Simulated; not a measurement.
# Se4Ag2Br2, LDA: a self-consistent calculation at fixed positions

Program: an electronic-structure code (development build), plane waves with its own PAW datasets. The cell is a known structure type with other elements put in, at an estimated volume. It was generated, and needn't be a real material.

## Input

Lengths are in Å, energies in eV and positions fractional. Keys for the starting density, mixing and convergence are left out.

```yaml
crystal:
  lattice:
    - [0.0, 6.165702, 0.0]
    - [6.165702, 0.0, 0.0]
    - [3.082851, 3.082851, -5.890412]
  atoms:
    - { symbol: Se, position: [0.375, 0.385, 0.75] }
    - { symbol: Se, position: [0.615, 0.125, 0.25] }
    - { symbol: Se, position: [0.875, 0.865, 0.75] }
    - { symbol: Se, position: [0.135, 0.625, 0.25] }
    - { symbol: Ag, position: [0.0, 0.0, 0.0] }
    - { symbol: Ag, position: [0.75, 0.25, 0.5] }
    - { symbol: Br, position: [0.5, 0.5, 0.0] }
    - { symbol: Br, position: [0.25, 0.75, 0.5] }
kpoints:
  mp_grid: { grid: [4, 4, 3], shift: [0.5, 0.5, 0.0] }
magnetization:
  spin_polarized: false
scf:
  occupations: { method: gaussian, width: 0.0106 }
  lower_state_search: "off"
hamiltonian:
  pseudopotentials: { kind: paw }
  xc: lda
basis:
  ecutwfc: 420
```

## Result

- Free energy: -41832.2926 eV per cell, -5229.0366 eV per atom (its zero depends on the PAW datasets)
- Energy extrapolated to zero smearing: -41832.2922 eV per cell
- Valence electrons: 116
- k-points at the start of the run: 16
- Spin: not polarised

Electrons near each atom are the smooth valence density's integral over a sphere (radii in Å: Se 1.40, Ag 1.40, Br 1.40). The spheres may overlap, only waves up to 11 Å⁻¹ are summed, and the values aren't ionic charges.

| Atom | Electrons |
|---|---|
| Se 1 | 14.87 |
| Se 2 | 14.87 |
| Se 3 | 14.87 |
| Se 4 | 14.87 |
| Ag 5 | 18.02 |
| Ag 6 | 18.02 |
| Br 7 | 6.04 |
| Br 8 | 6.04 |

Long-wave Fourier components of the smooth valence density, as its integral over the cell times exp(-iG·r), in electrons:

| h k l | d, Å | Re | Im |
|---|---|---|---|
| 0 1 0 | 5.463 | 10.1 | -10.1 |
| 0 1 1 | 5.463 | 10.1 | 10.1 |
| 1 0 0 | 5.463 | 10.1 | 10.1 |
| 1 0 1 | 5.463 | 10.1 | -10.1 |
| 1 1 0 | 3.504 | 34.8 | 47.2 |
| 1 1 2 | 3.504 | 34.8 | -47.2 |
| 1 -1 1 | 3.504 | 34.8 | 47.2 |
| 1 -1 -1 | 3.504 | 34.8 | -47.2 |
| 0 1 2 | 3.312 | 11.3 | -11.3 |
| 0 1 -1 | 3.312 | 11.3 | 11.3 |
| 1 0 2 | 3.312 | 11.3 | 11.3 |
| 1 0 -1 | 3.312 | 11.3 | -11.3 |
| 0 2 1 | 3.083 | -12.4 | 0.00 |
| 2 0 1 | 3.083 | -12.4 | 0.00 |

This state isn't known to be the ground state.
